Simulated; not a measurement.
# Pb4F4Cl4, a composed functional: a self-consistent calculation at fixed positions

Program: an electronic-structure code (development build), plane waves with its own PAW datasets. The cell is a stack of two films. It was generated, and needn't be a real material.

## Input

Lengths are in Å, energies in eV and positions fractional. Keys for the starting density, mixing and convergence are left out.

```yaml
crystal:
  lattice:
    - [4.344341, -0.038557, 0.006302]
    - [-0.068929, 7.544414, -0.092961]
    - [0.013316, -0.109874, 8.063377]
  atoms:
    - { symbol: Pb, position: [0.864874, 0.217726, 0.114579] }
    - { symbol: Pb, position: [0.405286, 0.818874, 0.356146] }
    - { symbol: F, position: [0.856119, 0.024188, 0.373083] }
    - { symbol: F, position: [0.351809, 0.058058, 0.090439] }
    - { symbol: Cl, position: [0.94901, 0.681378, 0.12038] }
    - { symbol: Cl, position: [0.38841, 0.434881, 0.35933] }
    - { symbol: Pb, position: [0.299904, 0.251094, 0.647931] }
    - { symbol: Pb, position: [0.838505, 0.613976, 0.854561] }
    - { symbol: F, position: [0.308735, 0.436585, 0.871731] }
    - { symbol: F, position: [0.797346, 0.447941, 0.626194] }
    - { symbol: Cl, position: [0.33859, 0.821923, 0.627848] }
    - { symbol: Cl, position: [0.791327, 0.118816, 0.886071] }
kpoints:
  mp_grid: { grid: [4, 3, 3], shift: [0.5, 0.5, 0.5] }
magnetization:
  spin_polarized: false
scf:
  occupations: { method: fermi_dirac }
  lower_state_search: "off"
hamiltonian:
  pseudopotentials: { kind: paw }
  xc: { exchange: r2scan, correlation: pbesol }
basis:
  ecutwfc: 500
```

## Result

- Free energy: -55337.2418 eV per cell, -4611.4368 eV per atom (its zero depends on the PAW datasets)
- Energy extrapolated to zero smearing: -55337.2418 eV per cell
- Valence electrons: 112
- k-points at the start of the run: 18
- Spin: not polarised

Electrons near each atom are the smooth valence density's integral over a sphere (radii in Å: Pb 1.40, F 0.96, Cl 1.28). The spheres may overlap, only waves up to 11 Å⁻¹ are summed, and the values aren't ionic charges.

| Atom | Electrons |
|---|---|
| Pb 1 | 12.32 |
| Pb 2 | 12.01 |
| F 3 | 6.69 |
| F 4 | 6.71 |
| Cl 5 | 6.42 |
| Cl 6 | 6.25 |
| Pb 7 | 11.75 |
| Pb 8 | 12.03 |
| F 9 | 6.73 |
| F 10 | 6.73 |
| Cl 11 | 6.43 |
| Cl 12 | 6.70 |

Long-wave Fourier components of the smooth valence density, as its integral over the cell times exp(-iG·r), in electrons:

| h k l | d, Å | Re | Im |
|---|---|---|---|
| 0 0 1 | 8.061 | 3.65 | 2.26 |
| 0 1 0 | 7.542 | -2.42 | -8.80 |
| 0 1 -1 | 5.580 | -8.07 | 12.1 |
| 0 1 1 | 5.438 | 3.45 | -24.3 |
| 1 0 0 | 4.344 | -0.19 | -0.15 |
| 0 0 2 | 4.031 | -4.27 | 0.27 |
| 1 0 1 | 3.828 | 13.9 | 12.9 |
| 1 0 -1 | 3.820 | 12.7 | 10.4 |
| 1 -1 0 | 3.794 | -4.02 | 0.38 |
| 0 2 0 | 3.771 | -4.80 | -4.36 |
| 1 1 0 | 3.735 | -3.40 | -6.52 |
| 0 1 -2 | 3.594 | 22.6 | 1.68 |
| 0 1 2 | 3.517 | -13.1 | -6.82 |
| 1 -1 1 | 3.453 | 10.0 | 4.24 |

This state isn't known to be the ground state.
